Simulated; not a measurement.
# Bi8Eu2, PBE: a self-consistent calculation at fixed positions

Program: an electronic-structure code (development build), plane waves with its own PAW datasets. The cell is a known structure type with other elements put in, at an estimated volume. It was generated, and needn't be a real material.

## Input

Lengths are in Å, energies in eV and positions fractional. Keys for the starting density, mixing and convergence are left out.

```yaml
crystal:
  lattice:
    - [0.0, 5.3311255, 0.0]
    - [6.23550305, -2.66556225, 0.0]
    - [-1.94848981, 2.66556225, -9.38094029]
  atoms:
    - { symbol: Bi, position: [0.1536, 0.9606, 0.6534] }
    - { symbol: Bi, position: [0.8464, 0.0394, 0.3466] }
    - { symbol: Bi, position: [0.4227, 0.2696, 0.4242] }
    - { symbol: Bi, position: [0.5773, 0.7304, 0.5758] }
    - { symbol: Bi, position: [0.4382, 0.773, 0.8966] }
    - { symbol: Bi, position: [0.5618, 0.227, 0.1034] }
    - { symbol: Eu, position: [0.1651, 0.6234, 0.2932], spin: 7.0 }
    - { symbol: Eu, position: [0.8349, 0.3766, 0.7068], spin: 7.0 }
    - { symbol: Bi, position: [0.1546, 0.2579, 0.9487] }
    - { symbol: Bi, position: [0.8454, 0.7421, 0.0513] }
kpoints:
  mp_grid: { grid: [4, 3, 2], shift: [0.5, 0.0, 0.5] }
magnetization:
  spin_polarized: true
scf:
  occupations: { method: methfessel_paxton, width: 0.0835 }
hamiltonian:
  pseudopotentials: { kind: paw }
  xc: pbe
basis:
  ecutwfc: 420
```

## Result

- Free energy: -116705.8331 eV per cell, -11670.5833 eV per atom (its zero depends on the PAW datasets)
- Energy extrapolated to zero smearing: -116705.8338 eV per cell
- Valence electrons: 154
- k-points at the start of the run: 12
- Spin: collinear
- Total spin moment of the cell: about 14.4 μB

Electrons near each atom are the smooth valence density's integral over a sphere (radii in Å: Bi 1.40, Eu 1.40). The spheres may overlap, only waves up to 11 Å⁻¹ are summed, and the values aren't ionic charges. The spin moments are the program's own, from other spheres that don't overlap.

| Atom | Electrons | Spin moment, μB |
|---|---|---|
| Bi 1 | 12.90 | 0.01 |
| Bi 2 | 12.90 | 0.01 |
| Bi 3 | 12.93 | 0.00 |
| Bi 4 | 12.93 | 0.00 |
| Bi 5 | 12.86 | -0.01 |
| Bi 6 | 12.86 | -0.01 |
| Eu 7 | 14.77 | 6.94 |
| Eu 8 | 14.77 | 6.94 |
| Bi 9 | 12.88 | 0.00 |
| Bi 10 | 12.88 | 0.00 |

Long-wave Fourier components of the smooth valence density, as its integral over the cell times exp(-iG·r), in electrons:

| h k l | d, Å | Re | Im |
|---|---|---|---|
| 0 0 1 | 9.381 | -0.49 | 0.00 |
| 0 1 0 | 6.105 | 3.19 | 0.00 |
| 0 1 -1 | 5.671 | 0.21 | 0.00 |
| 1 0 0 | 4.825 | -1.97 | 0.00 |
| 1 -1 1 | 4.825 | -1.97 | 0.00 |
| 0 1 1 | 4.699 | -7.13 | 0.00 |
| 0 0 2 | 4.691 | 6.95 | 0.00 |
| 1 0 1 | 4.637 | 2.16 | 0.00 |
| 1 -1 0 | 4.637 | 2.16 | 0.00 |
| 0 1 -2 | 4.149 | 0.84 | 0.00 |
| 1 0 -1 | 4.012 | 2.44 | 0.00 |
| 1 -1 2 | 4.012 | 2.42 | 0.00 |
| 1 -1 -1 | 3.707 | -0.53 | 0.00 |
| 1 0 2 | 3.707 | -0.53 | 0.00 |

This state isn't known to be the ground state.
